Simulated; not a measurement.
# Bi2Mg2Cs, a composed functional: a self-consistent calculation at fixed positions

Program: an electronic-structure code (development build), plane waves with its own PAW datasets. The cell is a known structure type with other elements put in, at an estimated volume. It was generated, and needn't be a real material.

## Input

Lengths are in Å, energies in eV and positions fractional. Keys for the starting density, mixing and convergence are left out.

```yaml
crystal:
  lattice:
    - [2.530438, 4.382843, 0.0]
    - [-2.530438, 4.382843, 0.0]
    - [0.0, 0.0, 8.559752]
  atoms:
    - { symbol: Bi, position: [0.3333, 0.3334, 0.2641] }
    - { symbol: Bi, position: [0.6667, 0.6666, 0.7359] }
    - { symbol: Mg, position: [0.3333, 0.3334, 0.6274] }
    - { symbol: Mg, position: [0.6667, 0.6666, 0.3726] }
    - { symbol: Cs, position: [0.0, 0.0, 0.0] }
kpoints:
  mp_grid: { grid: [4, 4, 2], shift: [0.0, 0.0, 0.0] }
magnetization:
  spin_polarized: false
scf:
  occupations: { method: gaussian, width: 0.0478 }
  lower_state_search: "off"
hamiltonian:
  pseudopotentials: { kind: paw }
  xc:
    exchange: { pbe: { weight: 1.0, kappa: 1.227, mu: 0.1106 } }
    correlation: pbe
basis:
  ecutwfc: 420
```

## Result

- Free energy: -33791.2503 eV per cell, -6758.2501 eV per atom (its zero depends on the PAW datasets)
- Energy extrapolated to zero smearing: -33791.2436 eV per cell
- Valence electrons: 59
- k-points at the start of the run: 14
- Spin: not polarised

Electrons near each atom are the smooth valence density's integral over a sphere (radii in Å: Bi 1.40, Mg 1.40, Cs 1.40). The spheres may overlap, only waves up to 11 Å⁻¹ are summed, and the values aren't ionic charges.

| Atom | Electrons |
|---|---|
| Bi 1 | 12.91 |
| Bi 2 | 12.91 |
| Mg 3 | 8.74 |
| Mg 4 | 8.74 |
| Cs 5 | 6.71 |

Long-wave Fourier components of the smooth valence density, as its integral over the cell times exp(-iG·r), in electrons:

| h k l | d, Å | Re | Im |
|---|---|---|---|
| 0 0 1 | 8.560 | -7.85 | 0.00 |
| 0 1 0 | 4.383 | -13.8 | 0.00 |
| 1 1 0 | 4.383 | -13.8 | 0.00 |
| 1 0 0 | 4.383 | -13.8 | 0.00 |
| 0 0 2 | 4.280 | -16.5 | 0.00 |
| 0 1 1 | 3.901 | 3.19 | 0.00 |
| 0 1 -1 | 3.901 | 18.5 | 0.00 |
| 1 0 1 | 3.901 | 3.18 | 0.00 |
| 1 0 -1 | 3.901 | 18.5 | 0.00 |
| 1 1 1 | 3.901 | 18.5 | 0.00 |
| 1 1 -1 | 3.901 | 3.18 | 0.00 |
| 0 1 2 | 3.062 | 1.44 | 0.00 |
| 0 1 -2 | 3.062 | 21.1 | 0.00 |
| 1 1 2 | 3.062 | 21.1 | 0.00 |

This state isn't known to be the ground state.
